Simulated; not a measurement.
# Tb2Tl2, PBE: a self-consistent calculation at fixed positions

Program: an electronic-structure code (development build), plane waves with its own PAW datasets. The cell is a known structure type with other elements put in, then strained and with its atoms displaced. It was generated, and needn't be a real material.

## Input

Lengths are in Å, energies in eV and positions fractional. Keys for the starting density, mixing and convergence are left out.

```yaml
crystal:
  lattice:
    - [-0.018687, 3.903238, 3.916072]
    - [3.895781, 0.007243, 3.890142]
    - [3.919585, 3.901111, -0.016561]
  atoms:
    - { symbol: Tb, position: [0.298937, 0.202374, 0.276639] }
    - { symbol: Tb, position: [0.696392, 0.757535, 0.770897] }
    - { symbol: Tl, position: [0.593521, 0.512111, 0.378535] }
    - { symbol: Tl, position: [0.007587, 0.965338, 0.998662] }
kpoints:
  mp_grid: { grid: [4, 4, 4], shift: [0.0, 0.0, 0.5] }
magnetization:
  spin_polarized: false
scf:
  occupations: { method: fermi_dirac }
  lower_state_search: "off"
hamiltonian:
  pseudopotentials: { kind: paw }
  xc: pbe
basis:
  ecutwfc: 420
```

## Result

- Free energy: -42766.8507 eV per cell, -10691.7127 eV per atom (its zero depends on the PAW datasets)
- Energy extrapolated to zero smearing: -42766.0145 eV per cell
- Valence electrons: 64
- k-points at the start of the run: 32
- Spin: not polarised

Electrons near each atom are the smooth valence density's integral over a sphere (radii in Å: Tb 1.40, Tl 1.40). The spheres may overlap, only waves up to 11 Å⁻¹ are summed, and the values aren't ionic charges.

| Atom | Electrons |
|---|---|
| Tb 1 | 16.85 |
| Tb 2 | 16.89 |
| Tl 3 | 11.43 |
| Tl 4 | 11.37 |

Long-wave Fourier components of the smooth valence density, as its integral over the cell times exp(-iG·r), in electrons:

| h k l | d, Å | Re | Im |
|---|---|---|---|
| 1 0 0 | 4.532 | -7.83 | 4.75 |
| 0 0 1 | 4.528 | 2.19 | -6.51 |
| 1 1 1 | 4.503 | 4.82 | 0.70 |
| 0 1 0 | 4.492 | 4.87 | 3.46 |
| 0 1 1 | 3.917 | -11.9 | 8.24 |
| 1 1 0 | 3.911 | -11.4 | -7.79 |
| 1 0 1 | 3.898 | -8.28 | 4.71 |
| 1 0 -1 | 2.783 | 28.3 | -3.09 |
| 1 1 2 | 2.765 | 31.4 | 2.49 |
| 2 1 1 | 2.764 | 31.0 | -1.99 |
| 1 -1 0 | 2.761 | 30.5 | -6.78 |
| 0 1 -1 | 2.758 | 30.8 | 2.51 |
| 1 2 1 | 2.753 | 33.6 | 5.11 |
| 0 1 2 | 2.368 | 1.74 | -3.31 |

This state isn't known to be the ground state.
